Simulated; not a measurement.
# Ag2F8Ca2, r2SCAN: a self-consistent calculation at fixed positions

Program: an electronic-structure code (development build), plane waves with its own PAW datasets. The cell is a known structure type with other elements put in, then strained and with its atoms displaced. It was generated, and needn't be a real material.

## Input

Lengths are in Å, energies in eV and positions fractional. Keys for the starting density, mixing and convergence are left out.

```yaml
crystal:
  lattice:
    - [-0.04261, 5.465769, 0.007295]
    - [5.445993, -0.04261, 0.005955]
    - [2.695532, 2.704034, -5.528087]
  atoms:
    - { symbol: Ag, position: [0.010495, 0.981022, 0.004641] }
    - { symbol: Ag, position: [0.744827, 0.261367, 0.4993] }
    - { symbol: F, position: [0.260552, 0.370982, 0.817226] }
    - { symbol: F, position: [0.1134, 0.170037, 0.31785] }
    - { symbol: F, position: [0.944048, 0.830836, 0.819744] }
    - { symbol: F, position: [0.593699, 0.519213, 0.314161] }
    - { symbol: F, position: [0.500583, 0.88449, 0.683478] }
    - { symbol: F, position: [0.639902, 0.050415, 0.191468] }
    - { symbol: F, position: [0.818403, 0.428614, 0.669283] }
    - { symbol: F, position: [0.174402, 0.736924, 0.1913] }
    - { symbol: Ca, position: [0.481543, 0.489096, 0.004644] }
    - { symbol: Ca, position: [0.238455, 0.745544, 0.509327] }
kpoints:
  mp_grid: { grid: [4, 4, 3], shift: [0.0, 0.5, 0.5] }
magnetization:
  spin_polarized: false
scf:
  occupations: { method: fermi_dirac }
  lower_state_search: "off"
hamiltonian:
  pseudopotentials: { kind: paw }
  xc: r2scan
basis:
  ecutwfc: 500
```

## Result

- Free energy: -25335.5035 eV per cell, -2111.2920 eV per atom (its zero depends on the PAW datasets)
- Energy extrapolated to zero smearing: -25335.3422 eV per cell
- Valence electrons: 114
- k-points at the start of the run: 24
- Spin: not polarised

Electrons near each atom are the smooth valence density's integral over a sphere (radii in Å: Ag 1.40, F 0.96, Ca 1.40). The spheres may overlap, only waves up to 11 Å⁻¹ are summed, and the values aren't ionic charges.

| Atom | Electrons |
|---|---|
| Ag 1 | 18.44 |
| Ag 2 | 18.49 |
| F 3 | 6.76 |
| F 4 | 6.75 |
| F 5 | 6.78 |
| F 6 | 6.76 |
| F 7 | 6.76 |
| F 8 | 6.73 |
| F 9 | 6.79 |
| F 10 | 6.78 |
| Ca 11 | 8.42 |
| Ca 12 | 8.46 |

Long-wave Fourier components of the smooth valence density, as its integral over the cell times exp(-iG·r), in electrons:

| h k l | d, Å | Re | Im |
|---|---|---|---|
| 0 0 1 | 5.535 | -0.95 | -0.94 |
| 1 0 0 | 4.906 | 8.54 | 6.61 |
| 1 0 1 | 4.895 | 9.66 | -11.9 |
| 0 1 0 | 4.891 | 6.94 | -4.92 |
| 0 1 1 | 4.882 | 10.1 | 9.03 |
| 1 -1 0 | 3.888 | 0.26 | -3.72 |
| 1 1 1 | 3.828 | -1.11 | 5.02 |
| 1 -1 -1 | 3.182 | 37.2 | 0.89 |
| 1 -1 1 | 3.181 | 37.1 | -0.62 |
| 1 1 0 | 3.153 | 36.1 | 1.24 |
| 1 1 2 | 3.143 | 35.5 | 0.64 |
| 1 0 -1 | 3.062 | 11.7 | -14.8 |
| 0 1 -1 | 3.058 | 13.7 | 15.0 |
| 1 0 2 | 3.054 | 13.9 | 12.1 |

This state isn't known to be the ground state.
